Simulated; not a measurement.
# CH4, r2SCAN: a self-consistent calculation at fixed positions

Program: an electronic-structure code (development build), plane waves with its own PAW datasets. The system is an isolated atom, molecule or cluster in a periodic box.

## Input

Lengths are in Å, energies in eV and positions fractional. Keys for the starting density, mixing and convergence are left out.

```yaml
crystal:
  lattice:
    - [11.088291, 0.0, 0.0]
    - [0.0, 10.854034, 0.0]
    - [0.0, 0.0, 10.785135]
  atoms:
    - { symbol: C, position: [0.492650351, 0.48741003, 0.527782683] }
    - { symbol: H, position: [0.420709121, 0.443616132, 0.559768399] }
    - { symbol: H, position: [0.496624757, 0.478291856, 0.432534715] }
    - { symbol: H, position: [0.498451986, 0.57021092, 0.555003734] }
    - { symbol: H, position: [0.579290879, 0.42978908, 0.567465285] }
kpoints:
  mp_grid: { grid: [1, 1, 1], shift: [0.0, 0.0, 0.0] }
magnetization:
  spin_polarized: false
scf:
  occupations: { method: fixed }
  lower_state_search: "off"
hamiltonian:
  pseudopotentials: { kind: paw }
  xc: r2scan
basis:
  ecutwfc: 500
```

## Result

- Free energy: -315.7824 eV per cell, -63.1565 eV per atom (its zero depends on the PAW datasets)
- Valence electrons: 8
- k-points at the start of the run: 1
- Spin: not polarised

Electrons near each atom are the smooth valence density's integral over a sphere (radii in Å: C 1.06, H 0.66). The spheres may overlap, only waves up to 11 Å⁻¹ are summed, and the values aren't ionic charges.

| Atom | Electrons |
|---|---|
| C 1 | 4.82 |
| H 2 | 1.01 |
| H 3 | 0.95 |
| H 4 | 1.08 |
| H 5 | 0.74 |

Long-wave Fourier components of the smooth valence density, as its integral over the cell times exp(-iG·r), in electrons:

| h k l | d, Å | Re | Im |
|---|---|---|---|
| 1 0 0 | 11.088 | -7.49 | -0.20 |
| 0 1 0 | 10.854 | -7.46 | -0.77 |
| 0 0 1 | 10.785 | -7.36 | 1.35 |
| 1 1 0 | 7.756 | 7.02 | 0.87 |
| 1 -1 0 | 7.756 | 6.97 | -0.46 |
| 1 0 1 | 7.731 | 6.91 | -1.03 |
| 1 0 -1 | 7.731 | 6.90 | 1.42 |
| 0 1 1 | 7.651 | 7.02 | -0.53 |
| 0 1 -1 | 7.651 | 6.72 | 1.92 |
| 1 1 1 | 6.297 | -6.60 | 0.33 |
| 1 1 -1 | 6.297 | -6.35 | -1.93 |
| 1 -1 1 | 6.297 | -6.33 | 1.49 |
| 1 -1 -1 | 6.297 | -6.54 | -0.69 |
| 2 0 0 | 5.544 | 6.17 | 0.36 |

This state isn't known to be the ground state.
